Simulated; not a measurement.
# Cl6Ga2, r2SCAN: a self-consistent calculation at fixed positions

Program: an electronic-structure code (development build), plane waves with its own PAW datasets. The cell is a slab in vacuum. It was generated, and needn't be a real material.

## Input

Lengths are in Å, energies in eV and positions fractional. Keys for the starting density, mixing and convergence are left out.

```yaml
crystal:
  lattice:
    - [6.938853, 0.0, 0.0]
    - [3.42959, 5.951647, 0.0]
    - [0.0, 0.0, 21.13307669]
  atoms:
    - { symbol: Cl, position: [0.791602, 0.491094, 0.54926502] }
    - { symbol: Cl, position: [0.802994, 0.015623, 0.55682851] }
    - { symbol: Cl, position: [0.294303, 0.010844, 0.59778691] }
    - { symbol: Cl, position: [0.279301, 0.535635, 0.51084635] }
    - { symbol: Cl, position: [0.109078, 0.095071, 0.43612178] }
    - { symbol: Cl, position: [0.773437, 0.765967, 0.40221309] }
    - { symbol: Ga, position: [0.051754, 0.122053, 0.53210886] }
    - { symbol: Ga, position: [0.522833, 0.39134, 0.57305171] }
kpoints:
  mp_grid: { grid: [3, 3, 1], shift: [0.0, 0.0, 0.0] }
magnetization:
  spin_polarized: false
scf:
  occupations: { method: fermi_dirac }
  lower_state_search: "off"
hamiltonian:
  pseudopotentials: { kind: paw }
  xc: r2scan
efield:
  axis: 3
  dipole_correction: true
  amplitude: 0.007
basis:
  ecutwfc: 500
```

## Result

- Free energy: -14087.3391 eV per cell, -1760.9174 eV per atom (its zero depends on the PAW datasets)
- Energy extrapolated to zero smearing: -14087.2058 eV per cell
- Valence electrons: 68
- k-points at the start of the run: 5
- Spin: not polarised

Electrons near each atom are the smooth valence density's integral over a sphere (radii in Å: Cl 1.28, Ga 1.40). The spheres may overlap, only waves up to 11 Å⁻¹ are summed, and the values aren't ionic charges.

| Atom | Electrons |
|---|---|
| Cl 1 | 6.24 |
| Cl 2 | 6.25 |
| Cl 3 | 6.36 |
| Cl 4 | 6.33 |
| Cl 5 | 6.27 |
| Cl 6 | 5.96 |
| Ga 7 | 12.74 |
| Ga 8 | 12.26 |

Long-wave Fourier components of the smooth valence density, as its integral over the cell times exp(-iG·r), in electrons:

| h k l | d, Å | Re | Im |
|---|---|---|---|
| 0 0 1 | 21.133 | -61.6 | 10.4 |
| 0 0 2 | 10.566 | 44.9 | -18.8 |
| 0 0 3 | 7.044 | -23.4 | 23.9 |
| 1 0 0 | 6.012 | 5.74 | -0.05 |
| 1 1 0 | 5.977 | 12.5 | -9.11 |
| 0 1 0 | 5.952 | 5.02 | -12.5 |
| 1 0 1 | 5.783 | -4.18 | -4.37 |
| 1 0 -1 | 5.783 | -8.13 | 5.39 |
| 1 1 1 | 5.752 | -11.6 | 15.8 |
| 1 1 -1 | 5.752 | -13.3 | 0.80 |
| 0 1 1 | 5.729 | 3.22 | 11.0 |
| 0 1 -1 | 5.729 | -11.3 | 13.4 |
| 0 0 4 | 5.283 | 3.75 | -25.3 |
| 1 0 2 | 5.226 | 5.07 | 6.19 |

This state isn't known to be the ground state.
